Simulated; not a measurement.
# Ce4Pd4Pb2, a composed functional: a self-consistent calculation at fixed positions

Program: an electronic-structure code (development build), plane waves with its own PAW datasets. The cell is strained, with displaced atoms. It was generated, and needn't be a real material.

## Input

Lengths are in Å, energies in eV and positions fractional. Keys for the starting density, mixing and convergence are left out.

```yaml
crystal:
  lattice:
    - [8.122693, -0.195341, -0.031518]
    - [-0.195341, 8.188923, -0.119772]
    - [-0.015405, -0.05854, 3.895585]
  atoms:
    - { symbol: Ce, position: [0.16984, 0.663248, 0.50341] }
    - { symbol: Ce, position: [0.323615, 0.168883, 0.531592] }
    - { symbol: Ce, position: [0.830682, 0.31705, 0.488514] }
    - { symbol: Ce, position: [0.649439, 0.803864, 0.486649] }
    - { symbol: Pd, position: [0.352795, 0.885415, 0.974252] }
    - { symbol: Pd, position: [0.134864, 0.38114, 0.040257] }
    - { symbol: Pd, position: [0.586734, 0.12077, 0.973758] }
    - { symbol: Pd, position: [0.86065, 0.610911, 0.007766] }
    - { symbol: Pb, position: [0.9835, 0.965252, 0.019737] }
    - { symbol: Pb, position: [0.488121, 0.511484, 0.031371] }
kpoints:
  mp_grid: { grid: [3, 3, 5], shift: [0.0, 0.5, 0.0] }
magnetization:
  spin_polarized: false
scf:
  occupations: { method: fermi_dirac }
  lower_state_search: standard
hamiltonian:
  pseudopotentials: { kind: paw }
  xc: { exchange: r2scan, correlation: pbe }
basis:
  ecutwfc: 500
```

## Result

- Free energy: -78141.0449 eV per cell, -7814.1045 eV per atom (its zero depends on the PAW datasets)
- Energy extrapolated to zero smearing: -78140.6493 eV per cell
- Valence electrons: 148
- k-points at the start of the run: 23
- Spin: not polarised

Electrons near each atom are the smooth valence density's integral over a sphere (radii in Å: Ce 1.40, Pd 1.40, Pb 1.40). The spheres may overlap, only waves up to 11 Å⁻¹ are summed, and the values aren't ionic charges.

| Atom | Electrons |
|---|---|
| Ce 1 | 9.28 |
| Ce 2 | 9.29 |
| Ce 3 | 9.21 |
| Ce 4 | 9.25 |
| Pd 5 | 17.37 |
| Pd 6 | 17.32 |
| Pd 7 | 17.33 |
| Pd 8 | 17.30 |
| Pb 9 | 12.03 |
| Pb 10 | 12.08 |

Long-wave Fourier components of the smooth valence density, as its integral over the cell times exp(-iG·r), in electrons:

| h k l | d, Å | Re | Im |
|---|---|---|---|
| 0 1 0 | 8.179 | -1.78 | 2.69 |
| 1 0 0 | 8.116 | -3.36 | -4.99 |
| 1 -1 0 | 5.904 | -15.6 | -5.16 |
| 1 1 0 | 5.627 | -19.5 | -0.46 |
| 0 2 0 | 4.090 | 8.19 | 0.28 |
| 2 0 0 | 4.058 | 4.29 | 3.36 |
| 0 0 1 | 3.894 | 47.5 | -2.26 |
| 1 -2 0 | 3.725 | -20.2 | -10.6 |
| 2 -1 0 | 3.707 | 21.1 | 5.20 |
| 1 2 0 | 3.583 | 21.6 | 6.73 |
| 2 1 0 | 3.567 | -11.1 | -0.82 |
| 0 1 -1 | 3.558 | 0.76 | -5.57 |
| 1 0 -1 | 3.523 | -2.09 | 3.09 |
| 1 0 1 | 3.499 | -1.15 | -7.77 |

This state isn't known to be the ground state.
